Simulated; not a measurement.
# Na2Pb2As2, PBE: a self-consistent calculation at fixed positions

Program: an electronic-structure code (development build), plane waves with its own PAW datasets. The cell is a known structure type with other elements put in, at an estimated volume. It was generated, and needn't be a real material.

## Input

Lengths are in Å, energies in eV and positions fractional. Keys for the starting density, mixing and convergence are left out.

```yaml
crystal:
  lattice:
    - [4.338674, 0.0, 0.0]
    - [-2.169337, 3.757406, 0.0]
    - [0.0, 0.0, 10.162947]
  atoms:
    - { symbol: Na, position: [0.0, 0.0, 0.0] }
    - { symbol: Na, position: [0.0, 0.0, 0.5] }
    - { symbol: Pb, position: [0.3333, 0.6667, 0.75] }
    - { symbol: Pb, position: [0.6666, 0.3333, 0.25] }
    - { symbol: As, position: [0.3333, 0.6667, 0.25] }
    - { symbol: As, position: [0.6666, 0.3333, 0.75] }
kpoints:
  mp_grid: { grid: [5, 5, 2], shift: [0.0, 0.0, 0.0] }
magnetization:
  spin_polarized: false
scf:
  occupations: { method: fermi_dirac }
  lower_state_search: "off"
hamiltonian:
  pseudopotentials: { kind: paw }
  xc: pbe
basis:
  ecutwfc: 420
```

## Result

- Free energy: -36495.5598 eV per cell, -6082.5933 eV per atom (its zero depends on the PAW datasets)
- Energy extrapolated to zero smearing: -36495.5162 eV per cell
- Valence electrons: 76
- k-points at the start of the run: 18
- Spin: not polarised

Electrons near each atom are the smooth valence density's integral over a sphere (radii in Å: Na 1.40, Pb 1.40, As 1.40). The spheres may overlap, only waves up to 11 Å⁻¹ are summed, and the values aren't ionic charges.

| Atom | Electrons |
|---|---|
| Na 1 | 8.18 |
| Na 2 | 8.18 |
| Pb 3 | 12.33 |
| Pb 4 | 12.33 |
| As 5 | 14.25 |
| As 6 | 14.25 |

Long-wave Fourier components of the smooth valence density, as its integral over the cell times exp(-iG·r), in electrons:

| h k l | d, Å | Re | Im |
|---|---|---|---|
| 0 0 2 | 5.082 | -31.9 | 0.00 |
| 0 1 0 | 3.757 | -6.33 | 0.00 |
| 1 0 0 | 3.757 | -6.34 | -0.01 |
| 1 -1 0 | 3.757 | -6.34 | -0.01 |
| 0 1 1 | 3.524 | 4.12 | 0.00 |
| 0 1 -1 | 3.524 | -4.12 | 0.00 |
| 1 0 1 | 3.524 | -4.12 | 0.00 |
| 1 0 -1 | 3.524 | 4.12 | 0.00 |
| 1 -1 1 | 3.524 | 4.12 | 0.00 |
| 1 -1 -1 | 3.524 | -4.12 | 0.00 |
| 0 1 2 | 3.021 | 30.9 | 0.00 |
| 0 1 -2 | 3.021 | 30.9 | 0.00 |
| 1 0 2 | 3.021 | 30.9 | 0.01 |
| 1 0 -2 | 3.021 | 30.9 | 0.01 |

This state isn't known to be the ground state.
